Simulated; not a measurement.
# O8KRu4, r2SCAN: a self-consistent calculation at fixed positions

Program: an electronic-structure code (development build), plane waves with its own PAW datasets. The cell matches entry 1528205 of the Crystallography Open Database, at 0.994 times its volume per atom.

## Input

Lengths are in Å, energies in eV and positions fractional. Keys for the starting density, mixing and convergence are left out.

```yaml
crystal:
  lattice:
    - [0.0, 0.0, 3.120416]
    - [4.932094, -4.932094, 1.560208]
    - [4.932094, 4.932094, -1.560208]
  atoms:
    - { symbol: O, position: [0.1578, 0.388, 0.7036] }
    - { symbol: O, position: [0.5458, 0.2964, 0.388] }
    - { symbol: O, position: [0.8422, 0.612, 0.2964] }
    - { symbol: O, position: [0.4542, 0.7036, 0.612] }
    - { symbol: K, position: [0.5, 0.0, 0.0] }
    - { symbol: Ru, position: [0.1677, 0.1825, 0.5179] }
    - { symbol: Ru, position: [0.3502, 0.4821, 0.1825] }
    - { symbol: Ru, position: [0.8323, 0.8175, 0.4821] }
    - { symbol: Ru, position: [0.6498, 0.5179, 0.8175] }
    - { symbol: O, position: [0.1985, 0.9493, 0.3463] }
    - { symbol: O, position: [0.1478, 0.6537, 0.9493] }
    - { symbol: O, position: [0.8015, 0.0507, 0.6537] }
    - { symbol: O, position: [0.8522, 0.3463, 0.0507] }
kpoints:
  mp_grid: { grid: [6, 3, 3], shift: [0.0, 0.5, 0.5] }
magnetization:
  spin_polarized: false
scf:
  occupations: { method: fermi_dirac }
  lower_state_search: "off"
hamiltonian:
  pseudopotentials: { kind: paw }
  xc: r2scan
basis:
  ecutwfc: 500
```

## Result

- Free energy: -29649.3070 eV per cell, -2280.7159 eV per atom (its zero depends on the PAW datasets)
- Energy extrapolated to zero smearing: -29649.2077 eV per cell
- Valence electrons: 121
- k-points at the start of the run: 28
- Spin: not polarised

Electrons near each atom are the smooth valence density's integral over a sphere (radii in Å: O 0.95, K 1.40, Ru 1.40). The spheres may overlap, only waves up to 11 Å⁻¹ are summed, and the values aren't ionic charges.

| Atom | Electrons |
|---|---|
| O 1 | 5.77 |
| O 2 | 5.77 |
| O 3 | 5.77 |
| O 4 | 5.77 |
| K 5 | 7.83 |
| Ru 6 | 15.75 |
| Ru 7 | 15.75 |
| Ru 8 | 15.75 |
| Ru 9 | 15.75 |
| O 10 | 5.73 |
| O 11 | 5.73 |
| O 12 | 5.73 |
| O 13 | 5.73 |

Long-wave Fourier components of the smooth valence density, as its integral over the cell times exp(-iG·r), in electrons:

| h k l | d, Å | Re | Im |
|---|---|---|---|
| 0 0 1 | 6.975 | -16.4 | 0.00 |
| 0 1 0 | 6.975 | -16.4 | 0.00 |
| 0 1 1 | 4.932 | -21.1 | 0.00 |
| 0 1 -1 | 4.932 | -21.1 | 0.00 |
| 0 0 2 | 3.487 | 10.2 | 0.00 |
| 0 2 0 | 3.487 | 10.2 | 0.00 |
| 0 1 2 | 3.119 | 16.5 | 0.00 |
| 0 1 -2 | 3.119 | 31.5 | 0.00 |
| 0 2 1 | 3.119 | 31.5 | 0.00 |
| 0 2 -1 | 3.119 | 16.5 | 0.00 |
| 1 0 0 | 2.975 | -2.22 | 0.00 |
| 1 0 -1 | 2.975 | -2.22 | 0.00 |
| 1 1 0 | 2.975 | -2.22 | 0.00 |
| 1 1 -1 | 2.975 | -2.22 | 0.00 |

This state isn't known to be the ground state.
